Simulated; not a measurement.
# Hf8Pt8, PBE: a self-consistent calculation at fixed positions

Program: an electronic-structure code (development build), plane waves with its own PAW datasets. The cell is strained, with displaced atoms. It was generated, and needn't be a real material.

## Input

Lengths are in Å, energies in eV and positions fractional. Keys for the starting density, mixing and convergence are left out.

```yaml
crystal:
  lattice:
    - [6.471399, 3.268064, 0.085039]
    - [-0.06031, 6.656748, -0.003078]
    - [0.116733, -3.331452, 6.617644]
  atoms:
    - { symbol: Hf, position: [0.996594, 0.000786, 6.9e-05] }
    - { symbol: Hf, position: [0.021462, 0.482162, 0.004856] }
    - { symbol: Hf, position: [0.512923, 0.997553, 0.497094] }
    - { symbol: Hf, position: [0.526777, 0.24336, 0.984792] }
    - { symbol: Hf, position: [0.499167, 0.496377, 0.496769] }
    - { symbol: Hf, position: [0.478743, 0.773475, 0.990358] }
    - { symbol: Hf, position: [0.962613, 0.320847, 0.517334] }
    - { symbol: Hf, position: [0.97632, 0.737546, 0.470244] }
    - { symbol: Pt, position: [0.238762, 0.25635, 0.270433] }
    - { symbol: Pt, position: [0.25901, 0.752121, 0.229166] }
    - { symbol: Pt, position: [0.770688, 0.967963, 0.227537] }
    - { symbol: Pt, position: [0.73227, 0.26354, 0.749067] }
    - { symbol: Pt, position: [0.737235, 0.519144, 0.267158] }
    - { symbol: Pt, position: [0.726891, 0.798837, 0.770947] }
    - { symbol: Pt, position: [0.26657, 0.012843, 0.753686] }
    - { symbol: Pt, position: [0.251046, 0.517646, 0.724575] }
kpoints:
  mp_grid: { grid: [3, 4, 3], shift: [0.5, 0.5, 0.0] }
magnetization:
  spin_polarized: false
scf:
  occupations: { method: fermi_dirac }
  lower_state_search: "off"
hamiltonian:
  pseudopotentials: { kind: paw }
  xc: pbe
basis:
  ecutwfc: 420
```

## Result

- Free energy: -225968.2193 eV per cell, -14123.0137 eV per atom (its zero depends on the PAW datasets)
- Energy extrapolated to zero smearing: -225968.0080 eV per cell
- Valence electrons: 352
- k-points at the start of the run: 18
- Spin: not polarised

Electrons near each atom are the smooth valence density's integral over a sphere (radii in Å: Hf 1.40, Pt 1.40). The spheres may overlap, only waves up to 11 Å⁻¹ are summed, and the values aren't ionic charges.

| Atom | Electrons |
|---|---|
| Hf 1 | 24.07 |
| Hf 2 | 24.00 |
| Hf 3 | 24.11 |
| Hf 4 | 24.22 |
| Hf 5 | 24.09 |
| Hf 6 | 24.11 |
| Hf 7 | 24.08 |
| Hf 8 | 24.15 |
| Pt 9 | 17.19 |
| Pt 10 | 17.09 |
| Pt 11 | 17.18 |
| Pt 12 | 17.20 |
| Pt 13 | 17.30 |
| Pt 14 | 17.32 |
| Pt 15 | 17.13 |
| Pt 16 | 17.18 |

Long-wave Fourier components of the smooth valence density, as its integral over the cell times exp(-iG·r), in electrons:

| h k l | d, Å | Re | Im |
|---|---|---|---|
| 0 0 1 | 6.614 | 0.80 | 0.40 |
| 1 0 0 | 6.499 | -5.37 | 8.55 |
| 0 1 -1 | 5.467 | 10.7 | -3.07 |
| 0 1 0 | 5.415 | -4.31 | 3.82 |
| 1 1 0 | 5.397 | -9.76 | 4.23 |
| 1 1 -1 | 5.351 | 12.2 | -2.18 |
| 1 0 1 | 4.698 | 1.35 | -18.4 |
| 1 0 -1 | 4.576 | 1.69 | 3.72 |
| 0 1 -2 | 3.568 | -2.80 | -6.73 |
| 1 -1 1 | 3.550 | -4.94 | -2.13 |
| 1 1 1 | 3.547 | 12.9 | 2.05 |
| 0 1 1 | 3.526 | 29.6 | 4.60 |
| 1 -1 0 | 3.509 | -15.5 | 6.55 |
| 1 1 -2 | 3.509 | -1.77 | 10.1 |

This state isn't known to be the ground state.
